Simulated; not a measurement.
# Ge2O8Cd2Li4S2Au4, r2SCAN: a self-consistent calculation at fixed positions

Program: an electronic-structure code (development build), plane waves with its own PAW datasets. The cell is a stack of two films. It was generated, and needn't be a real material.

## Input

Lengths are in Å, energies in eV and positions fractional. Keys for the starting density, mixing and convergence are left out.

```yaml
crystal:
  lattice:
    - [6.713432, 0.090359, -0.122919]
    - [-0.066753, -5.066328, 0.053518]
    - [-0.163925, -0.096612, 8.856015]
  atoms:
    - { symbol: Ge, position: [0.893181, 0.545746, 0.112361] }
    - { symbol: Ge, position: [0.351347, 0.0576, 0.476126] }
    - { symbol: O, position: [0.911503, 0.885852, 0.13014] }
    - { symbol: O, position: [0.370915, 0.387869, 0.441495] }
    - { symbol: O, position: [0.66471, 0.466181, 0.194829] }
    - { symbol: O, position: [0.612475, 0.968993, 0.404912] }
    - { symbol: O, position: [0.127951, 0.43401, 0.166418] }
    - { symbol: O, position: [0.18092, 0.926765, 0.395621] }
    - { symbol: Cd, position: [0.417958, 0.560554, 0.112892] }
    - { symbol: Cd, position: [0.913773, 0.020273, 0.45823] }
    - { symbol: Li, position: [0.668746, 0.011011, 0.182926] }
    - { symbol: Li, position: [0.675922, 0.526016, 0.393394] }
    - { symbol: Li, position: [0.18792, 0.048094, 0.208842] }
    - { symbol: Li, position: [0.151252, 0.565478, 0.358905] }
    - { symbol: O, position: [0.4135, 0.994956, 0.090138] }
    - { symbol: O, position: [0.874135, 0.487866, 0.500674] }
    - { symbol: S, position: [0.029101, 0.696103, 0.68511] }
    - { symbol: S, position: [0.481648, 0.15964, 0.685852] }
    - { symbol: Au, position: [0.985317, 0.943988, 0.882121] }
    - { symbol: Au, position: [0.498209, 0.944778, 0.906922] }
    - { symbol: Au, position: [0.75061, 0.404863, 0.676049] }
    - { symbol: Au, position: [0.283933, 0.431315, 0.706803] }
kpoints:
  mp_grid: { grid: [3, 4, 2], shift: [0.5, 0.5, 0.5] }
magnetization:
  spin_polarized: false
scf:
  occupations: { method: fermi_dirac }
  lower_state_search: "off"
hamiltonian:
  pseudopotentials: { kind: paw }
  xc: r2scan
basis:
  ecutwfc: 500
```

## Result

- Free energy: -84968.7918 eV per cell, -3862.2178 eV per atom (its zero depends on the PAW datasets)
- Energy extrapolated to zero smearing: -84968.7272 eV per cell
- Valence electrons: 216
- k-points at the start of the run: 12
- Spin: not polarised

Electrons near each atom are the smooth valence density's integral over a sphere (radii in Å: Ge 1.40, O 0.95, Cd 1.40, Li 1.40, S 1.32, Au 1.40). The spheres may overlap, only waves up to 11 Å⁻¹ are summed, and the values aren't ionic charges.

| Atom | Electrons |
|---|---|
| Ge 1 | 14.49 |
| Ge 2 | 15.84 |
| O 3 | 5.78 |
| O 4 | 5.83 |
| O 5 | 5.88 |
| O 6 | 5.70 |
| O 7 | 5.81 |
| O 8 | 6.19 |
| Cd 9 | 19.15 |
| Cd 10 | 18.94 |
| Li 11 | 3.82 |
| Li 12 | 4.67 |
| Li 13 | 4.03 |
| Li 14 | 4.04 |
| O 15 | 5.87 |
| O 16 | 5.84 |
| S 17 | 5.84 |
| S 18 | 6.72 |
| Au 19 | 17.89 |
| Au 20 | 18.52 |
| Au 21 | 18.46 |
| Au 22 | 18.48 |

Long-wave Fourier components of the smooth valence density, as its integral over the cell times exp(-iG·r), in electrons:

| h k l | d, Å | Re | Im |
|---|---|---|---|
| 0 0 1 | 8.850 | -4.86 | 1.45 |
| 1 0 0 | 6.708 | -2.43 | -2.19 |
| 1 0 -1 | 5.442 | -10.9 | -1.85 |
| 1 0 1 | 5.255 | -10.7 | -1.27 |
| 0 1 0 | 5.064 | 4.05 | -0.47 |
| 0 1 1 | 4.435 | 6.23 | 30.1 |
| 0 0 2 | 4.425 | 13.3 | -15.2 |
| 0 1 -1 | 4.357 | -18.4 | 24.3 |
| 1 -1 0 | 4.093 | 8.31 | -11.3 |
| 1 1 0 | 3.992 | 3.80 | 9.09 |
| 1 -1 -1 | 3.772 | -8.38 | 17.5 |
| 1 0 -2 | 3.757 | -3.14 | -5.00 |
| 1 -1 1 | 3.661 | 1.42 | 5.71 |
| 1 1 -1 | 3.646 | 3.89 | -1.33 |

This state isn't known to be the ground state.
